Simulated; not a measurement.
# Na2N4P2, Hartree-Fock: a self-consistent calculation at fixed positions

Program: an electronic-structure code (development build), plane waves with its own PAW datasets. The cell is a crystal's, with a point defect. It was generated, and needn't be a real material.

## Input

Lengths are in Å, energies in eV and positions fractional. Keys for the starting density, mixing and convergence are left out.

```yaml
crystal:
  lattice:
    - [-2.572332, 2.574982, 3.626204]
    - [2.544633, -2.535439, 3.578278]
    - [2.579592, 2.542699, -3.59802]
  atoms:
    - { symbol: Na, position: [0.463075, 0.500324, 0.979046] }
    - { symbol: Na, position: [0.253757, 0.768049, 0.490868] }
    - { symbol: "N", position: [0.369445, 0.214422, 0.35944] }
    - { symbol: "N", position: [0.747735, 0.135686, 0.148378] }
    - { symbol: P, position: [0.86333, 0.989139, 0.571775] }
    - { symbol: "N", position: [0.998495, 0.608132, 0.857978] }
    - { symbol: "N", position: [0.962026, 0.012327, 0.964532] }
    - { symbol: P, position: [0.739576, 0.25976, 0.488615] }
kpoints:
  mp_grid: { grid: [3, 3, 3], shift: [0, 0, 0] }
magnetization:
  spin_polarized: false
scf:
  occupations: { method: fermi_dirac, width: 0.0702 }
hamiltonian:
  pseudopotentials: { kind: paw }
  xc: hf
basis:
  ecutwfc: 420
```

## Result

The hybrid ran on the mesh above. Its free energy and density were then corrected to a 4×4×5 mesh, by adding the change that a PBE run showed between the two meshes.

- Free energy: -5934.5467 eV per cell, -741.8183 eV per atom (its zero depends on the PAW datasets)
- Valence electrons: 48
- k-points at the start of the run: 14
- Spin: not polarised

Electrons near each atom are the smooth valence density's integral over a sphere (radii in Å: Na 1.40, N 1.02, P 1.39). The spheres may overlap, only waves up to 11 Å⁻¹ are summed, and the values aren't ionic charges.

| Atom | Electrons |
|---|---|
| Na 1 | 8.52 |
| Na 2 | 8.44 |
| N 3 | 4.98 |
| N 4 | 5.14 |
| P 5 | 6.03 |
| N 6 | 4.91 |
| N 7 | 4.75 |
| P 8 | 8.15 |

Long-wave Fourier components of the smooth valence density, as the integral over the cell of the density times exp(-iG·r), in electrons:

| h k l | d, Å | Re | Im |
|---|---|---|---|
| 1 0 0 | 4.194 | -0.75 | -2.22 |
| 1 0 -1 | 4.191 | -0.50 | 0.14 |
| 0 1 0 | 4.160 | 0.53 | 0.04 |
| 0 1 -1 | 4.150 | -0.73 | 1.54 |
| 0 0 1 | 3.626 | 1.01 | -0.93 |
| 1 -1 0 | 3.616 | -1.10 | 0.51 |
| 1 1 -1 | 3.602 | 1.07 | 3.38 |
| 2 0 -1 | 2.569 | 14.6 | -5.90 |
| 1 -1 -1 | 2.562 | 10.7 | 2.52 |
| 1 -1 1 | 2.559 | 11.1 | 4.56 |
| 1 1 0 | 2.558 | 13.9 | 7.47 |
| 1 1 -2 | 2.553 | 17.2 | 4.53 |
| 0 2 -1 | 2.535 | 17.2 | -9.98 |
| 2 -1 -1 | 2.188 | -3.06 | -10.5 |

This state isn't known to be the ground state.
